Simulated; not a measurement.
# Si2Se2Cs2, LDA: a self-consistent calculation at fixed positions

Program: an electronic-structure code (development build), plane waves with its own PAW datasets. The cell is a known structure type with other elements put in, at an estimated volume. It was generated, and needn't be a real material.

## Input

Lengths are in Å, energies in eV and positions fractional. Keys for the starting density, mixing and convergence are left out.

```yaml
crystal:
  lattice:
    - [4.19871, 0.0, 0.0]
    - [0.0, 4.19871, 0.0]
    - [0.0, 0.0, 9.685766]
  atoms:
    - { symbol: Si, position: [0.0, 0.0, 0.0] }
    - { symbol: Si, position: [0.5, 0.5, 0.0] }
    - { symbol: Se, position: [0.5, 0.0, 0.6219] }
    - { symbol: Se, position: [0.0, 0.5, 0.3781] }
    - { symbol: Cs, position: [0.5, 0.0, 0.2574] }
    - { symbol: Cs, position: [0.0, 0.5, 0.7426] }
kpoints:
  mp_grid: { grid: [4, 4, 2], shift: [0.0, 0.0, 0.0] }
magnetization:
  spin_polarized: false
scf:
  occupations: { method: methfessel_paxton, width: 0.1257 }
  lower_state_search: "off"
hamiltonian:
  pseudopotentials: { kind: paw }
  xc: lda
basis:
  ecutwfc: 420
```

## Result

- Free energy: -22990.1457 eV per cell, -3831.6910 eV per atom (its zero depends on the PAW datasets)
- Energy extrapolated to zero smearing: -22990.1436 eV per cell
- Valence electrons: 58
- k-points at the start of the run: 12
- Spin: not polarised

Electrons near each atom are the smooth valence density's integral over a sphere (radii in Å: Si 1.40, Se 1.40, Cs 1.40). The spheres may overlap, only waves up to 11 Å⁻¹ are summed, and the values aren't ionic charges.

| Atom | Electrons |
|---|---|
| Si 1 | 2.82 |
| Si 2 | 2.82 |
| Se 3 | 14.81 |
| Se 4 | 14.81 |
| Cs 5 | 6.74 |
| Cs 6 | 6.74 |

Long-wave Fourier components of the smooth valence density, as its integral over the cell times exp(-iG·r), in electrons:

| h k l | d, Å | Re | Im |
|---|---|---|---|
| 0 0 1 | 9.686 | -16.0 | 0.00 |
| 0 0 2 | 4.843 | -5.43 | 0.00 |
| 0 1 1 | 3.852 | 0.00 | 8.48 |
| 0 1 -1 | 3.852 | 0.00 | -8.48 |
| 1 0 1 | 3.852 | 0.00 | -8.48 |
| 1 0 -1 | 3.852 | 0.00 | 8.48 |
| 0 0 3 | 3.229 | 18.6 | 0.00 |
| 0 1 2 | 3.172 | 0.00 | -21.9 |
| 0 1 -2 | 3.172 | 0.00 | 21.9 |
| 1 0 2 | 3.172 | 0.00 | 21.9 |
| 1 0 -2 | 3.172 | 0.00 | -21.9 |
| 1 1 0 | 2.969 | -25.6 | 0.00 |
| 1 -1 0 | 2.969 | -25.6 | 0.00 |
| 1 1 1 | 2.839 | 16.8 | 0.00 |

This state isn't known to be the ground state.
